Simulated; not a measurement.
# PtCdC6N6, a composed functional: a self-consistent calculation at fixed positions

Program: an electronic-structure code (development build), plane waves with its own PAW datasets. The cell is strained, with displaced atoms. It was generated, and needn't be a real material.

## Input

Lengths are in Å, energies in eV and positions fractional. Keys for the starting density, mixing and convergence are left out.

```yaml
crystal:
  lattice:
    - [-0.02975349, 5.50537703, 5.53255287]
    - [5.52217592, 0.00401852, 5.49878086]
    - [5.52449902, 5.47392812, 0.00169542]
  atoms:
    - { symbol: Pt, position: [0.99861442, 0.99999358, 0.99898207] }
    - { symbol: Cd, position: [0.50403789, 0.49661598, 0.49995671] }
    - { symbol: C, position: [0.80983564, 0.19000922, 0.1902597] }
    - { symbol: C, position: [0.18342036, 0.82016661, 0.18444703] }
    - { symbol: C, position: [0.19228362, 0.81524096, 0.8096896] }
    - { symbol: C, position: [0.81462831, 0.18318786, 0.82084119] }
    - { symbol: C, position: [0.18663894, 0.19400389, 0.80539779] }
    - { symbol: C, position: [0.81166638, 0.81737647, 0.18504993] }
    - { symbol: "N", position: [0.71671482, 0.2807161, 0.29128527] }
    - { symbol: "N", position: [0.29286461, 0.71549, 0.28152501] }
    - { symbol: "N", position: [0.2877047, 0.71374404, 0.71142916] }
    - { symbol: "N", position: [0.71762655, 0.28637256, 0.70682202] }
    - { symbol: "N", position: [0.29063153, 0.28598137, 0.71102799] }
    - { symbol: "N", position: [0.71469309, 0.71308933, 0.28196824] }
kpoints:
  mp_grid: { grid: [3, 3, 3], shift: [0.5, 0.0, 0.0] }
magnetization:
  spin_polarized: false
scf:
  occupations: { method: fermi_dirac }
  lower_state_search: "off"
hamiltonian:
  pseudopotentials: { kind: paw }
  xc: { exchange: { slater: 0.29, rpbe: 0.71 }, correlation: lda }
basis:
  ecutwfc: 420
```

## Result

- Free energy: -24612.1241 eV per cell, -1758.0089 eV per atom (its zero depends on the PAW datasets)
- Energy extrapolated to zero smearing: -24612.1241 eV per cell
- Valence electrons: 92
- k-points at the start of the run: 14
- Spin: not polarised

Electrons near each atom are the smooth valence density's integral over a sphere (radii in Å: Pt 1.40, Cd 1.40, C 1.06, N 1.02). The spheres may overlap, only waves up to 11 Å⁻¹ are summed, and the values aren't ionic charges.

| Atom | Electrons |
|---|---|
| Pt 1 | 17.56 |
| Cd 2 | 18.59 |
| C 3 | 5.02 |
| C 4 | 4.77 |
| C 5 | 4.85 |
| C 6 | 4.70 |
| C 7 | 4.94 |
| C 8 | 4.86 |
| N 9 | 5.58 |
| N 10 | 5.37 |
| N 11 | 5.45 |
| N 12 | 5.32 |
| N 13 | 5.52 |
| N 14 | 5.44 |

Long-wave Fourier components of the smooth valence density, as its integral over the cell times exp(-iG·r), in electrons:

| h k l | d, Å | Re | Im |
|---|---|---|---|
| 1 0 0 | 6.403 | -0.64 | 0.73 |
| 1 1 1 | 6.357 | -0.73 | 0.17 |
| 0 0 1 | 6.354 | -0.71 | 0.01 |
| 0 1 0 | 6.351 | -0.10 | -0.57 |
| 0 1 1 | 5.538 | 50.9 | 0.77 |
| 1 1 0 | 5.515 | 50.9 | -0.19 |
| 1 0 1 | 5.487 | 51.1 | -0.16 |
| 1 0 -1 | 3.919 | 19.6 | -0.36 |
| 1 -1 0 | 3.908 | 19.9 | -0.21 |
| 2 1 1 | 3.902 | 20.2 | -0.11 |
| 1 2 1 | 3.897 | 19.8 | 0.35 |
| 1 1 2 | 3.888 | 20.2 | 0.71 |
| 0 1 -1 | 3.877 | 20.0 | 1.04 |
| 1 -1 -1 | 3.347 | -1.89 | 0.77 |

This state isn't known to be the ground state.
